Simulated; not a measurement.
# Co5Dy, PBE: a self-consistent calculation at fixed positions

Program: an electronic-structure code (development build), plane waves with its own PAW datasets. The cell matches entry 1540135 of the Crystallography Open Database, at 1.020 times its volume per atom.

## Input

Lengths are in Å, energies in eV and positions fractional. Keys for the starting density, mixing and convergence are left out.

```yaml
crystal:
  lattice:
    - [2.474179, 4.285402, 0.0]
    - [-2.474179, 4.285402, 0.0]
    - [0.0, 0.0, 4.016262]
  atoms:
    - { symbol: Co, position: [0.5, 0.5, 0.5] }
    - { symbol: Co, position: [0.5, 0.0, 0.5] }
    - { symbol: Co, position: [0.0, 0.5, 0.5] }
    - { symbol: Dy, position: [0.0, 0.0, 0.0] }
    - { symbol: Co, position: [0.3333, 0.3334, 0.0] }
    - { symbol: Co, position: [0.6666, 0.6667, 0.0] }
kpoints:
  mp_grid: { grid: [4, 4, 5], shift: [0.0, 0.0, 0.0] }
magnetization:
  spin_polarized: false
scf:
  occupations: { method: fermi_dirac }
  lower_state_search: "off"
hamiltonian:
  pseudopotentials: { kind: paw }
  xc: pbe
basis:
  ecutwfc: 420
```

## Result

- Free energy: -36232.1690 eV per cell, -6038.6948 eV per atom (its zero depends on the PAW datasets)
- Energy extrapolated to zero smearing: -36231.6130 eV per cell
- Valence electrons: 105
- k-points at the start of the run: 21
- Spin: not polarised

Electrons near each atom are the smooth valence density's integral over a sphere (radii in Å: Co 1.39, Dy 1.40). The spheres may overlap, only waves up to 11 Å⁻¹ are summed, and the values aren't ionic charges.

| Atom | Electrons |
|---|---|
| Co 1 | 16.84 |
| Co 2 | 16.84 |
| Co 3 | 16.84 |
| Dy 4 | 17.93 |
| Co 5 | 16.82 |
| Co 6 | 16.82 |

Long-wave Fourier components of the smooth valence density, as its integral over the cell times exp(-iG·r), in electrons:

| h k l | d, Å | Re | Im |
|---|---|---|---|
| 0 1 0 | 4.285 | -13.5 | 0.00 |
| 1 0 0 | 4.285 | -13.5 | 0.00 |
| 1 1 0 | 4.285 | -13.5 | 0.00 |
| 0 0 1 | 4.016 | 0.87 | 0.00 |
| 0 1 1 | 2.930 | 12.4 | 0.00 |
| 0 1 -1 | 2.930 | 12.4 | 0.00 |
| 1 0 1 | 2.930 | 12.4 | 0.00 |
| 1 0 -1 | 2.930 | 12.4 | 0.00 |
| 1 1 1 | 2.930 | 12.4 | 0.00 |
| 1 1 -1 | 2.930 | 12.4 | 0.00 |
| 1 -1 0 | 2.474 | 21.9 | 0.01 |
| 1 2 0 | 2.474 | 21.9 | -0.01 |
| 2 1 0 | 2.474 | 21.9 | 0.01 |
| 0 2 0 | 2.143 | 29.5 | 0.01 |

This state isn't known to be the ground state.
